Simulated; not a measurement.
# KF6HfCs2, r2SCAN: a self-consistent calculation at fixed positions

Program: an electronic-structure code (development build), plane waves with its own PAW datasets. The cell is a known structure type with other elements put in, then strained and with its atoms displaced. It was generated, and needn't be a real material.

## Input

Lengths are in Å, energies in eV and positions fractional. Keys for the starting density, mixing and convergence are left out.

```yaml
crystal:
  lattice:
    - [0.024078, 4.98432, 4.931608]
    - [4.751161, 0.050943, 4.904742]
    - [4.773027, 4.97932, 0.029078]
  atoms:
    - { symbol: K, position: [0.472853, 0.552648, 0.479918] }
    - { symbol: F, position: [0.778223, 0.237419, 0.221734] }
    - { symbol: F, position: [0.218122, 0.805875, 0.217607] }
    - { symbol: F, position: [0.220754, 0.784702, 0.750569] }
    - { symbol: F, position: [0.758387, 0.246474, 0.792931] }
    - { symbol: F, position: [0.281394, 0.187566, 0.766011] }
    - { symbol: F, position: [0.788164, 0.754672, 0.256807] }
    - { symbol: Hf, position: [0.988455, 0.996459, 0.042842] }
    - { symbol: Cs, position: [0.274863, 0.232419, 0.245717] }
    - { symbol: Cs, position: [0.773303, 0.724932, 0.724506] }
kpoints:
  mp_grid: { grid: [3, 3, 3], shift: [0.0, 0.0, 0.0] }
magnetization:
  spin_polarized: false
scf:
  occupations: { method: tetrahedron }
  lower_state_search: "off"
hamiltonian:
  pseudopotentials: { kind: paw }
  xc: r2scan
basis:
  ecutwfc: 500
```

## Result

- Free energy: -33519.1433 eV per cell, -3351.9143 eV per atom (its zero depends on the PAW datasets)
- Valence electrons: 95
- k-points at the start of the run: 14
- Spin: not polarised

Electrons near each atom are the smooth valence density's integral over a sphere (radii in Å: K 1.40, F 0.96, Hf 1.40, Cs 1.40). The spheres may overlap, only waves up to 11 Å⁻¹ are summed, and the values aren't ionic charges.

| Atom | Electrons |
|---|---|
| K 1 | 7.87 |
| F 2 | 6.75 |
| F 3 | 6.76 |
| F 4 | 6.70 |
| F 5 | 6.68 |
| F 6 | 6.68 |
| F 7 | 6.72 |
| Hf 8 | 23.94 |
| Cs 9 | 6.67 |
| Cs 10 | 6.67 |

Long-wave Fourier components of the smooth valence density, as its integral over the cell times exp(-iG·r), in electrons:

| h k l | d, Å | Re | Im |
|---|---|---|---|
| 1 1 1 | 5.660 | 21.8 | -4.04 |
| 1 0 0 | 5.622 | 19.5 | 0.46 |
| 0 0 1 | 5.617 | 18.2 | -6.70 |
| 0 1 0 | 5.583 | 22.4 | 2.72 |
| 1 0 1 | 4.956 | 29.8 | -4.61 |
| 1 1 0 | 4.903 | 30.2 | -0.44 |
| 0 1 1 | 4.750 | 29.6 | -10.5 |
| 2 1 1 | 3.506 | 21.7 | 2.90 |
| 0 1 -1 | 3.466 | 20.4 | -0.18 |
| 1 1 2 | 3.446 | 19.0 | -7.89 |
| 1 -1 0 | 3.413 | 19.5 | -6.50 |
| 1 2 1 | 3.412 | 20.1 | -6.91 |
| 1 0 -1 | 3.411 | 19.1 | 8.64 |
| 2 1 2 | 2.991 | 6.15 | -8.02 |

This state isn't known to be the ground state.
